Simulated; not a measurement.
# Ti2C2Pr2, a composed functional: a self-consistent calculation at fixed positions

Program: an electronic-structure code (development build), plane waves with its own PAW datasets. The cell is a known structure type with other elements put in, at an estimated volume. It was generated, and needn't be a real material.

## Input

Lengths are in Å, energies in eV and positions fractional. Keys for the starting density, mixing and convergence are left out.

```yaml
crystal:
  lattice:
    - [3.90293774, 0.0, 0.0]
    - [0.0, 3.90293774, 0.0]
    - [0.0, 0.0, 7.34574836]
  atoms:
    - { symbol: Ti, position: [0.75, 0.25, 0.0] }
    - { symbol: Ti, position: [0.25, 0.75, 0.0] }
    - { symbol: C, position: [0.25, 0.25, 0.2324] }
    - { symbol: C, position: [0.75, 0.75, 0.7676] }
    - { symbol: Pr, position: [0.25, 0.25, 0.6519] }
    - { symbol: Pr, position: [0.75, 0.75, 0.3481] }
kpoints:
  mp_grid: { grid: [5, 5, 3], shift: [0.0, 0.0, 0.5] }
magnetization:
  spin_polarized: false
scf:
  occupations: { method: cold, width: 0.0576 }
  lower_state_search: "off"
hamiltonian:
  pseudopotentials: { kind: paw }
  xc:
    exchange: { pbe: { weight: 1.0, kappa: 1.138, mu: 0.2761 } }
    correlation: lyp
basis:
  ecutwfc: 420
```

## Result

- Free energy: -19539.1898 eV per cell, -3256.5316 eV per atom (its zero depends on the PAW datasets)
- Energy extrapolated to zero smearing: -19539.1863 eV per cell
- Valence electrons: 58
- k-points at the start of the run: 12
- Spin: not polarised

Electrons near each atom are the smooth valence density's integral over a sphere (radii in Å: Ti 1.40, C 1.06, Pr 1.40). The spheres may overlap, only waves up to 11 Å⁻¹ are summed, and the values aren't ionic charges.

| Atom | Electrons |
|---|---|
| Ti 1 | 10.90 |
| Ti 2 | 10.90 |
| C 3 | 3.47 |
| C 4 | 3.47 |
| Pr 5 | 10.48 |
| Pr 6 | 10.48 |

Long-wave Fourier components of the smooth valence density, as its integral over the cell times exp(-iG·r), in electrons:

| h k l | d, Å | Re | Im |
|---|---|---|---|
| 0 0 1 | 7.346 | 9.87 | 0.00 |
| 0 0 2 | 3.673 | 6.38 | 0.00 |
| 0 1 1 | 3.447 | 5.45 | 0.00 |
| 0 1 -1 | 3.447 | -5.45 | 0.00 |
| 1 0 1 | 3.447 | 5.45 | 0.00 |
| 1 0 -1 | 3.447 | -5.45 | 0.00 |
| 1 1 0 | 2.760 | -0.71 | 0.00 |
| 1 -1 0 | 2.760 | 0.71 | 0.00 |
| 0 1 2 | 2.675 | -9.62 | 0.00 |
| 0 1 -2 | 2.675 | 9.62 | 0.00 |
| 1 0 2 | 2.675 | -9.62 | 0.00 |
| 1 0 -2 | 2.675 | 9.62 | 0.00 |
| 1 1 1 | 2.583 | 17.5 | 0.00 |
| 1 1 -1 | 2.583 | 17.5 | 0.00 |

This state isn't known to be the ground state.
